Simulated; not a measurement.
# NiO, r2SCANh: a self-consistent calculation at fixed positions

Program: an electronic-structure code (development build), plane waves with its own PAW datasets. The cell is strained, with displaced atoms. It was generated, and needn't be a real material.

## Input

Lengths are in Å, energies in eV and positions fractional. Keys for the starting density, mixing and convergence are left out.

```yaml
crystal:
  lattice:
    - [0.008526, 2.090508, 2.0805]
    - [2.094259, -0.003345, 2.09237]
    - [2.092991, 2.10111, -0.002076]
  atoms:
    - { symbol: Ni, position: [0.958029, 0.006559, 0.996227], spin: 2.0 }
    - { symbol: O, position: [0.480245, 0.480305, 0.536302] }
kpoints:
  mp_grid: { grid: [5, 5, 5], shift: [0, 0, 0] }
magnetization:
  spin_polarized: true
scf:
  occupations: { method: fermi_dirac, width: 0.1071 }
hamiltonian:
  pseudopotentials: { kind: paw }
  xc: r2scanh
basis:
  ecutwfc: 500
```

## Result

The hybrid ran on the mesh above. Its free energy and density were then corrected to a 7×7×7 mesh, by adding the change that an r2SCAN run showed between the two meshes.

- Free energy: -6412.6208 eV per cell, -3206.3104 eV per atom (its zero depends on the PAW datasets)
- Valence electrons: 24
- k-points at the start of the run: 63
- Spin: collinear
- Total spin moment of the cell: about 2.0 μB

Electrons near each atom are the smooth valence density's integral over a sphere (radii in Å: Ni 1.38, O 0.95). The spheres may overlap, only waves up to 11 Å⁻¹ are summed, and the values aren't ionic charges. The spin moments are the program's own, from other spheres that don't overlap.

| Atom | Electrons | Spin moment, μB |
|---|---|---|
| Ni 1 | 17.64 | 1.68 |
| O 2 | 5.78 | 0.25 |

Long-wave Fourier components of the smooth valence density, as its integral over the cell times exp(-iG·r), in electrons:

| h k l | d, Å | Re | Im |
|---|---|---|---|
| 0 1 0 | 2.421 | 8.23 | -0.98 |
| 0 0 1 | 2.419 | 8.30 | 1.16 |
| 1 1 1 | 2.416 | 7.84 | 2.87 |
| 1 0 0 | 2.403 | 7.80 | 2.66 |
| 1 0 1 | 2.097 | 13.7 | 2.76 |
| 0 1 1 | 2.089 | 14.1 | -0.52 |
| 1 1 0 | 2.087 | 13.7 | 3.18 |
| 0 1 -1 | 1.484 | 9.43 | 0.10 |
| 1 1 2 | 1.483 | 9.21 | 1.72 |
| 1 2 1 | 1.480 | 9.33 | 1.83 |
| 1 -1 0 | 1.478 | 9.13 | 2.33 |
| 2 1 1 | 1.475 | 8.46 | 4.03 |
| 1 0 -1 | 1.473 | 9.12 | 2.43 |
| 1 0 2 | 1.267 | 4.84 | 2.26 |

This state isn't known to be the ground state.
